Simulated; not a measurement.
# Cr8Ti4, PBE: a self-consistent calculation at fixed positions

Program: an electronic-structure code (development build), plane waves with its own PAW datasets. The cell is a slab in vacuum. It was generated, and needn't be a real material.

## Input

Lengths are in Å, energies in eV and positions fractional. Keys for the starting density, mixing and convergence are left out.

```yaml
crystal:
  lattice:
    - [9.231761, 0.0, 0.0]
    - [-1.437717, 4.868571, 0.0]
    - [0.0, 0.0, 20.2215654]
  atoms:
    - { symbol: Cr, position: [0.082706, 0.973264, 0.54547512] }
    - { symbol: Cr, position: [0.546306, 0.216425, 0.57965668] }
    - { symbol: Cr, position: [0.197156, 0.278495, 0.45491988] }
    - { symbol: Cr, position: [0.54329, 0.727513, 0.57852535] }
    - { symbol: Cr, position: [0.081581, 0.477517, 0.55025444] }
    - { symbol: Cr, position: [0.652994, 0.009433, 0.49163243] }
    - { symbol: Cr, position: [0.921135, 0.148136, 0.47259887] }
    - { symbol: Cr, position: [0.319453, 0.353797, 0.56558777] }
    - { symbol: Ti, position: [0.046472, 0.699877, 0.42034332] }
    - { symbol: Ti, position: [0.513868, 0.436823, 0.45172198] }
    - { symbol: Ti, position: [0.336626, 0.85725, 0.49323603] }
    - { symbol: Ti, position: [0.813819, 0.5943, 0.52046794] }
kpoints:
  mp_grid: { grid: [2, 4, 1], shift: [0.0, 0.5, 0.0] }
magnetization:
  spin_polarized: false
scf:
  occupations: { method: fermi_dirac }
  lower_state_search: "off"
hamiltonian:
  pseudopotentials: { kind: paw }
  xc: pbe
efield:
  axis: 3
  dipole_correction: true
  amplitude: -0.249
basis:
  ecutwfc: 420
```

## Result

- Free energy: -37003.4577 eV per cell, -3083.6215 eV per atom (its zero depends on the PAW datasets)
- Energy extrapolated to zero smearing: -37002.9837 eV per cell
- Valence electrons: 160
- k-points at the start of the run: 4
- Spin: not polarised

Electrons near each atom are the smooth valence density's integral over a sphere (radii in Å: Cr 1.40, Ti 1.40). The spheres may overlap, only waves up to 11 Å⁻¹ are summed, and the values aren't ionic charges.

| Atom | Electrons |
|---|---|
| Cr 1 | 13.51 |
| Cr 2 | 13.38 |
| Cr 3 | 13.42 |
| Cr 4 | 13.44 |
| Cr 5 | 13.43 |
| Cr 6 | 13.46 |
| Cr 7 | 13.45 |
| Cr 8 | 13.53 |
| Ti 9 | 10.60 |
| Ti 10 | 10.62 |
| Ti 11 | 10.75 |
| Ti 12 | 10.71 |

Long-wave Fourier components of the smooth valence density, as its integral over the cell times exp(-iG·r), in electrons:

| h k l | d, Å | Re | Im |
|---|---|---|---|
| 0 0 1 | 20.222 | -150 | 11.9 |
| 0 0 2 | 10.111 | 121 | -20.4 |
| 1 0 0 | 8.854 | -1.47 | -14.7 |
| 1 0 1 | 8.110 | 0.50 | 1.98 |
| 1 0 -1 | 8.110 | -0.28 | 24.3 |
| 0 0 3 | 6.740 | -82.4 | 23.3 |
| 1 0 2 | 6.661 | 2.35 | 9.21 |
| 1 0 -2 | 6.661 | 4.45 | -27.1 |
| 1 0 3 | 5.363 | -5.51 | -15.5 |
| 1 0 -3 | 5.363 | -9.70 | 21.3 |
| 0 0 4 | 5.055 | 42.3 | -20.2 |
| 1 -1 0 | 4.891 | 10.3 | 6.59 |
| 0 1 0 | 4.869 | -3.22 | -12.5 |
| 1 -1 1 | 4.754 | -10.3 | -5.27 |

This state isn't known to be the ground state.
